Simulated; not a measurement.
# RbBH4, BLYP: a self-consistent calculation at fixed positions

Program: an electronic-structure code (development build), plane waves with its own PAW datasets. The cell is strained, with displaced atoms. It was generated, and needn't be a real material.

## Input

Lengths are in Å, energies in eV and positions fractional. Keys for the starting density, mixing and convergence are left out.

```yaml
crystal:
  lattice:
    - [2.680509, 2.565048, -0.015799]
    - [2.686473, -2.571284, 0.004801]
    - [0.008011, 0.015687, -3.938806]
  atoms:
    - { symbol: Rb, position: [0.006719, 0.997615, 0.997086] }
    - { symbol: B, position: [0.508943, 0.503004, 0.497633] }
    - { symbol: H, position: [0.506543, 0.252805, 0.672683] }
    - { symbol: H, position: [0.500773, 0.717747, 0.676865] }
    - { symbol: H, position: [0.25276, 0.502283, 0.333038] }
    - { symbol: H, position: [0.743013, 0.519457, 0.318999] }
kpoints:
  mp_grid: { grid: [5, 5, 5], shift: [0.0, 0.0, 0.5] }
magnetization:
  spin_polarized: false
scf:
  occupations: { method: fermi_dirac }
  lower_state_search: "off"
hamiltonian:
  pseudopotentials: { kind: paw }
  xc: blyp
basis:
  ecutwfc: 420
```

## Result

- Free energy: -3500.4332 eV per cell, -583.4055 eV per atom (its zero depends on the PAW datasets)
- Energy extrapolated to zero smearing: -3500.4332 eV per cell
- Valence electrons: 16
- k-points at the start of the run: 63
- Spin: not polarised

Electrons near each atom are the smooth valence density's integral over a sphere (radii in Å: Rb 1.40, B 1.15, H 0.66). The spheres may overlap, only waves up to 11 Å⁻¹ are summed, and the values aren't ionic charges.

| Atom | Electrons |
|---|---|
| Rb 1 | 7.54 |
| B 2 | 4.10 |
| H 3 | 0.86 |
| H 4 | 0.94 |
| H 5 | 0.86 |
| H 6 | 0.89 |

Long-wave Fourier components of the smooth valence density, as its integral over the cell times exp(-iG·r), in electrons:

| h k l | d, Å | Re | Im |
|---|---|---|---|
| 0 0 1 | 3.939 | 1.90 | 0.08 |
| 0 1 0 | 3.715 | 1.48 | 0.21 |
| 1 0 0 | 3.706 | 1.58 | -0.08 |
| 1 0 1 | 2.711 | 5.55 | -1.31 |
| 0 1 -1 | 2.707 | 5.51 | -1.18 |
| 0 1 1 | 2.699 | 5.64 | 1.19 |
| 1 0 -1 | 2.688 | 5.48 | 0.94 |
| 1 1 0 | 2.683 | 5.02 | -0.19 |
| 1 -1 0 | 2.568 | 4.72 | -0.22 |
| 1 1 1 | 2.222 | 1.63 | 0.13 |
| 1 1 -1 | 2.213 | 1.65 | -0.25 |
| 1 -1 1 | 2.159 | 1.49 | -0.11 |
| 1 -1 -1 | 2.143 | 1.51 | -0.18 |
| 0 0 2 | 1.969 | 1.21 | 0.06 |

This state isn't known to be the ground state.
